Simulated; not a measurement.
# PdH, a composed functional: a self-consistent calculation at fixed positions

Program: an electronic-structure code (development build), plane waves with its own PAW datasets. The cell is a known structure type with other elements put in, at an estimated volume. It was generated, and needn't be a real material.

## Input

Lengths are in Å, energies in eV and positions fractional. Keys for the starting density, mixing and convergence are left out.

```yaml
crystal:
  lattice:
    - [2.738965, 0.0, 0.0]
    - [0.0, 2.738965, 0.0]
    - [0.0, 0.0, 2.738965]
  atoms:
    - { symbol: Pd, position: [0.0, 0.0, 0.0] }
    - { symbol: H, position: [0.5, 0.5, 0.5] }
kpoints:
  mp_grid: { grid: [4, 4, 4], shift: [0, 0, 0] }
magnetization:
  spin_polarized: false
scf:
  occupations: { method: fermi_dirac }
hamiltonian:
  pseudopotentials: { kind: paw }
  xc:
    exchange: pbe
    correlation: pbe
    exx: { coeff: 0.437, omega: 0.301 }
basis:
  ecutwfc: 420
```

## Result

The hybrid ran on the mesh above. Its free energy and density were then corrected to a 7×7×7 mesh, by adding the change that a PBE run showed between the two meshes.

- Free energy: -6992.2375 eV per cell, -3496.1188 eV per atom (its zero depends on the PAW datasets)
- Valence electrons: 19
- k-points at the start of the run: 10
- Spin: not polarised

Electrons near each atom are the smooth valence density's integral over a sphere (radii in Å: Pd 1.40, H 0.66). The spheres may overlap, only waves up to 11 Å⁻¹ are summed, and the values aren't ionic charges.

| Atom | Electrons |
|---|---|
| Pd 1 | 17.25 |
| H 2 | 0.45 |

Long-wave Fourier components of the smooth valence density, as the integral over the cell of the density times exp(-iG·r), in electrons:

| h k l | d, Å | Re | Im |
|---|---|---|---|
| 0 0 1 | 2.739 | 10.3 | 0.00 |
| 0 1 0 | 2.739 | 10.3 | 0.00 |
| 1 0 0 | 2.739 | 10.3 | 0.00 |
| 0 1 1 | 1.937 | 7.37 | 0.00 |
| 0 1 -1 | 1.937 | 7.37 | 0.00 |
| 1 0 1 | 1.937 | 7.37 | 0.00 |
| 1 0 -1 | 1.937 | 7.37 | 0.00 |
| 1 1 0 | 1.937 | 7.37 | 0.00 |
| 1 -1 0 | 1.937 | 7.37 | 0.00 |
| 1 1 1 | 1.581 | 4.65 | 0.00 |
| 1 1 -1 | 1.581 | 4.65 | 0.00 |
| 1 -1 1 | 1.581 | 4.65 | 0.00 |
| 1 -1 -1 | 1.581 | 4.65 | 0.00 |
| 0 0 2 | 1.369 | 3.39 | 0.00 |

This state isn't known to be the ground state.
